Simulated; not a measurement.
# Os4Mo, PBE with spin-orbit coupling: a self-consistent calculation at fixed positions

Program: an electronic-structure code (development build), plane waves with its own PAW datasets. The cell is a known structure type with other elements put in, then strained and with its atoms displaced. It was generated, and needn't be a real material.

## Input

Lengths are in Å, energies in eV and positions fractional. Keys for the starting density, mixing and convergence are left out.

```yaml
crystal:
  lattice:
    - [-0.000661, -0.024417, 3.793044]
    - [3.068689, -3.073034, 1.915678]
    - [3.050381, 3.054066, -1.916743]
  atoms:
    - { symbol: Os, position: [0.440753, 0.785661, 0.584686], spin: 2, spin_axis: [0.64587, 0.64665, -0.40584] }
    - { symbol: Os, position: [0.159286, 0.403937, 0.799641], spin: 2, spin_axis: [0.64587, 0.64665, -0.40584] }
    - { symbol: Os, position: [0.582301, 0.190192, 0.406439], spin: 2, spin_axis: [0.64587, 0.64665, -0.40584] }
    - { symbol: Os, position: [0.786688, 0.657585, 0.196188], spin: 2, spin_axis: [0.64587, 0.64665, -0.40584] }
    - { symbol: Mo, position: [0.053348, 0.999483, 0.001702], spin: 2, spin_axis: [0.64587, 0.64665, -0.40584] }
kpoints:
  mp_grid: { grid: [6, 4, 4], shift: [0.5, 0.0, 0.5] }
magnetization:
  noncollinear: true
  spin_orbit: true
scf:
  occupations: { method: cold, width: 0.0379 }
hamiltonian:
  pseudopotentials: { kind: paw_fr }
  xc: pbe
basis:
  ecutwfc: 420
```

## Result

- Free energy: -50610.6998 eV per cell, -10122.1400 eV per atom (its zero depends on the PAW datasets)
- Energy extrapolated to zero smearing: -50610.6996 eV per cell
- Valence electrons: 78
- k-points at the start of the run: 96
- Spin: spinor wavefunctions, with every site's spin moment under 0.01 μB

Electrons near each atom are the smooth valence density's integral over a sphere (radii in Å: Os 1.40, Mo 1.40). The spheres may overlap, only waves up to 11 Å⁻¹ are summed, and the values aren't ionic charges.

| Atom | Electrons |
|---|---|
| Os 1 | 15.36 |
| Os 2 | 15.20 |
| Os 3 | 15.29 |
| Os 4 | 15.36 |
| Mo 5 | 13.27 |

Long-wave Fourier components of the smooth valence density, as its integral over the cell times exp(-iG·r), in electrons:

| h k l | d, Å | Re | Im |
|---|---|---|---|
| 0 1 0 | 4.334 | 0.96 | 3.82 |
| 0 0 1 | 4.308 | -2.32 | -0.59 |
| 1 1 -1 | 3.240 | -3.79 | -2.38 |
| 1 0 -1 | 3.224 | 3.91 | -6.05 |
| 1 1 0 | 3.223 | -7.49 | -2.29 |
| 1 0 0 | 3.203 | -2.18 | -0.20 |
| 0 1 1 | 3.059 | 2.23 | -3.03 |
| 0 1 -1 | 3.051 | -3.71 | 3.80 |
| 1 2 -1 | 2.232 | 1.80 | -4.16 |
| 1 2 0 | 2.228 | 27.8 | -3.11 |
| 1 1 -2 | 2.225 | 28.2 | -2.79 |
| 1 0 -2 | 2.221 | -5.64 | -3.20 |
| 1 -1 -1 | 2.216 | 27.8 | 0.44 |
| 1 1 1 | 2.208 | 1.98 | -1.52 |

This state isn't known to be the ground state.
